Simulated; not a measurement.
# TiPbO3, r2SCAN: a self-consistent calculation at fixed positions

Program: an electronic-structure code (development build), plane waves with its own PAW datasets. The cell is strained, with displaced atoms. It was generated, and needn't be a real material.

## Input

Lengths are in Å, energies in eV and positions fractional. Keys for the starting density, mixing and convergence are left out.

```yaml
crystal:
  lattice:
    - [3.734617, 0.078984, -0.052565]
    - [0.078984, 3.986005, -0.025435]
    - [-0.055944, -0.027069, 4.258645]
  atoms:
    - { symbol: Ti, position: [0.99483, 0.002868, 0.034234] }
    - { symbol: Pb, position: [0.506005, 0.500878, 0.505808] }
    - { symbol: O, position: [0.999219, 0.005402, 0.607152] }
    - { symbol: O, position: [0.500326, 0.002903, 0.115937] }
    - { symbol: O, position: [0.994474, 0.497507, 0.108559] }
kpoints:
  mp_grid: { grid: [5, 5, 4], shift: [0.0, 0.5, 0.5] }
magnetization:
  spin_polarized: true
scf:
  occupations: { method: methfessel_paxton, width: 0.0239 }
hamiltonian:
  pseudopotentials: { kind: paw }
  xc: r2scan
basis:
  ecutwfc: 500
```

## Result

- Free energy: -16135.7392 eV per cell, -3227.1478 eV per atom (its zero depends on the PAW datasets)
- Energy extrapolated to zero smearing: -16135.7392 eV per cell
- Valence electrons: 44
- k-points at the start of the run: 50
- Spin: collinear, with every site's spin moment under 0.01 μB

Electrons near each atom are the smooth valence density's integral over a sphere (radii in Å: Ti 1.40, Pb 1.40, O 0.95). The spheres may overlap, only waves up to 11 Å⁻¹ are summed, and the values aren't ionic charges.

| Atom | Electrons |
|---|---|
| Ti 1 | 11.98 |
| Pb 2 | 11.81 |
| O 3 | 5.70 |
| O 4 | 5.79 |
| O 5 | 5.72 |

Long-wave Fourier components of the smooth valence density, as the integral over the cell of the density times exp(-iG·r), in electrons:

| h k l | d, Å | Re | Im |
|---|---|---|---|
| 0 0 1 | 4.257 | 2.81 | -5.03 |
| 0 1 0 | 3.983 | 4.33 | -0.46 |
| 1 0 0 | 3.731 | 4.31 | 0.82 |
| 0 1 -1 | 2.926 | 10.5 | -1.02 |
| 0 1 1 | 2.892 | 10.3 | 0.68 |
| 1 0 -1 | 2.844 | 10.3 | -1.10 |
| 1 1 0 | 2.780 | 9.26 | -0.46 |
| 1 0 1 | 2.769 | 10.3 | 1.20 |
| 1 -1 0 | 2.670 | 8.86 | 0.14 |
| 1 1 -1 | 2.358 | -8.57 | -5.87 |
| 1 1 1 | 2.298 | -8.22 | 6.32 |
| 1 -1 -1 | 2.273 | -8.02 | -5.70 |
| 1 -1 1 | 2.250 | -8.10 | 6.11 |
| 0 0 2 | 2.129 | 11.2 | -12.3 |

This state isn't known to be the ground state.
